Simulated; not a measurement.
# Ge4F4H4Pb4, LDA: a self-consistent calculation at fixed positions

Program: an electronic-structure code (development build), plane waves with its own PAW datasets. The cell is a known structure type with other elements put in, at an estimated volume. It was generated, and needn't be a real material.

## Input

Lengths are in Å, energies in eV and positions fractional. Keys for the starting density, mixing and convergence are left out.

```yaml
crystal:
  lattice:
    - [5.482842, 0.0, 0.0]
    - [0.0, 6.540081, 0.0]
    - [0.0, 0.0, 7.575226]
  atoms:
    - { symbol: Ge, position: [0.5348, 0.0965, 0.1222] }
    - { symbol: Ge, position: [0.9652, 0.9035, 0.6222] }
    - { symbol: Ge, position: [0.0348, 0.4035, 0.8778] }
    - { symbol: Ge, position: [0.4652, 0.5965, 0.3778] }
    - { symbol: F, position: [0.4099, 0.1076, 0.6233] }
    - { symbol: F, position: [0.0901, 0.8924, 0.1233] }
    - { symbol: F, position: [0.9099, 0.3924, 0.3767] }
    - { symbol: F, position: [0.5901, 0.6076, 0.8767] }
    - { symbol: H, position: [0.3565, 0.0076, 0.1305] }
    - { symbol: H, position: [0.1435, 0.9924, 0.6305] }
    - { symbol: H, position: [0.8565, 0.4924, 0.8695] }
    - { symbol: H, position: [0.6435, 0.5076, 0.3695] }
    - { symbol: Pb, position: [0.2459, 0.5066, 0.6159] }
    - { symbol: Pb, position: [0.2541, 0.4934, 0.1159] }
    - { symbol: Pb, position: [0.7459, 0.9934, 0.3841] }
    - { symbol: Pb, position: [0.7541, 0.0066, 0.8841] }
kpoints:
  mp_grid: { grid: [4, 3, 3], shift: [0.5, 0.0, 0.5] }
magnetization:
  spin_polarized: false
scf:
  occupations: { method: fermi_dirac }
  lower_state_search: "off"
hamiltonian:
  pseudopotentials: { kind: paw }
  xc: lda
basis:
  ecutwfc: 420
```

## Result

- Free energy: -66487.8226 eV per cell, -4155.4889 eV per atom (its zero depends on the PAW datasets)
- Energy extrapolated to zero smearing: -66487.8162 eV per cell
- Valence electrons: 144
- k-points at the start of the run: 8
- Spin: not polarised

Electrons near each atom are the smooth valence density's integral over a sphere (radii in Å: Ge 1.40, F 0.96, H 0.66, Pb 1.40). The spheres may overlap, only waves up to 11 Å⁻¹ are summed, and the values aren't ionic charges.

| Atom | Electrons |
|---|---|
| Ge 1 | 13.99 |
| Ge 2 | 13.99 |
| Ge 3 | 13.99 |
| Ge 4 | 13.99 |
| F 5 | 6.61 |
| F 6 | 6.61 |
| F 7 | 6.61 |
| F 8 | 6.61 |
| H 9 | 1.05 |
| H 10 | 1.05 |
| H 11 | 1.05 |
| H 12 | 1.05 |
| Pb 13 | 12.23 |
| Pb 14 | 12.23 |
| Pb 15 | 12.23 |
| Pb 16 | 12.23 |

Long-wave Fourier components of the smooth valence density, as its integral over the cell times exp(-iG·r), in electrons:

| h k l | d, Å | Re | Im |
|---|---|---|---|
| 0 1 1 | 4.950 | 0.00 | -9.57 |
| 0 1 -1 | 4.950 | 0.00 | -9.57 |
| 1 0 1 | 4.441 | 0.00 | 18.8 |
| 1 0 -1 | 4.441 | 0.00 | -18.8 |
| 1 1 0 | 4.202 | 0.00 | 34.1 |
| 1 -1 0 | 4.202 | 0.00 | 34.1 |
| 0 0 2 | 3.788 | 6.03 | 0.00 |
| 1 1 1 | 3.674 | -14.2 | -8.39 |
| 1 1 -1 | 3.674 | -14.2 | 8.39 |
| 1 -1 1 | 3.674 | -14.2 | 8.39 |
| 1 -1 -1 | 3.674 | -14.2 | -8.39 |
| 0 1 2 | 3.278 | 0.00 | -22.3 |
| 0 1 -2 | 3.278 | 0.00 | 22.3 |
| 0 2 0 | 3.270 | 54.2 | 0.00 |

This state isn't known to be the ground state.
